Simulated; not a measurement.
# SiIr4Er6, PBE: a self-consistent calculation at fixed positions

Program: an electronic-structure code (development build), plane waves with its own PAW datasets. The system is an isolated atom, molecule or cluster in a periodic box.

## Input

Lengths are in Å, energies in eV and positions fractional. Keys for the starting density, mixing and convergence are left out.

```yaml
crystal:
  lattice:
    - [16.717108, 0.0, 0.0]
    - [0.0, 15.879562, 0.0]
    - [0.0, 0.0, 15.999887]
  atoms:
    - { symbol: Si, position: [0.521148725, 0.510666523, 0.501942791] }
    - { symbol: Ir, position: [0.509044897, 0.362994681, 0.493406976] }
    - { symbol: Er, position: [0.579952137, 0.428288191, 0.639735183] }
    - { symbol: Ir, position: [0.414867141, 0.491623581, 0.598023381] }
    - { symbol: Er, position: [0.528779538, 0.630975411, 0.629294208] }
    - { symbol: Er, position: [0.640624483, 0.426614596, 0.406279678] }
    - { symbol: Ir, position: [0.655191781, 0.564406272, 0.539600792] }
    - { symbol: Ir, position: [0.483458719, 0.487906723, 0.360264817] }
    - { symbol: Er, position: [0.344808219, 0.423490871, 0.449599184] }
    - { symbol: Er, position: [0.588339407, 0.637005319, 0.388480875] }
    - { symbol: Er, position: [0.403595852, 0.624035695, 0.459228441] }
kpoints:
  mp_grid: { grid: [1, 1, 1], shift: [0.0, 0.0, 0.0] }
magnetization:
  spin_polarized: false
scf:
  occupations: { method: fermi_dirac }
  lower_state_search: "off"
hamiltonian:
  pseudopotentials: { kind: paw }
  xc: pbe
basis:
  ecutwfc: 420
```

## Result

- Free energy: -120886.1724 eV per cell, -10989.6520 eV per atom (its zero depends on the PAW datasets)
- Energy extrapolated to zero smearing: -120884.2787 eV per cell
- Valence electrons: 204
- k-points at the start of the run: 1
- Spin: not polarised

Electrons near each atom are the smooth valence density's integral over a sphere (radii in Å: Si 1.40, Ir 1.40, Er 1.40). The spheres may overlap, only waves up to 11 Å⁻¹ are summed, and the values aren't ionic charges.

| Atom | Electrons |
|---|---|
| Si 1 | 4.16 |
| Ir 2 | 15.90 |
| Er 3 | 20.08 |
| Ir 4 | 15.88 |
| Er 5 | 20.08 |
| Er 6 | 20.06 |
| Ir 7 | 15.89 |
| Ir 8 | 15.90 |
| Er 9 | 20.02 |
| Er 10 | 20.02 |
| Er 11 | 20.06 |

Long-wave Fourier components of the smooth valence density, as its integral over the cell times exp(-iG·r), in electrons:

| h k l | d, Å | Re | Im |
|---|---|---|---|
| 1 0 0 | 16.717 | -163 | 17.1 |
| 0 0 1 | 16.000 | -165 | -5.46 |
| 0 1 0 | 15.880 | -165 | 10.4 |
| 1 0 1 | 11.559 | 128 | -9.08 |
| 1 0 -1 | 11.559 | 133 | -10.5 |
| 1 1 0 | 11.513 | 126 | -23.9 |
| 1 -1 0 | 11.513 | 135 | -2.14 |
| 0 1 1 | 11.271 | 133 | -3.13 |
| 0 1 -1 | 11.271 | 134 | -10.6 |
| 1 1 1 | 9.345 | -97.4 | 15.9 |
| 1 1 -1 | 9.345 | -102 | 13.4 |
| 1 -1 1 | 9.345 | -105 | -1.47 |
| 1 -1 -1 | 9.345 | -110 | 2.32 |
| 2 0 0 | 8.359 | 71.7 | -24.8 |

This state isn't known to be the ground state.
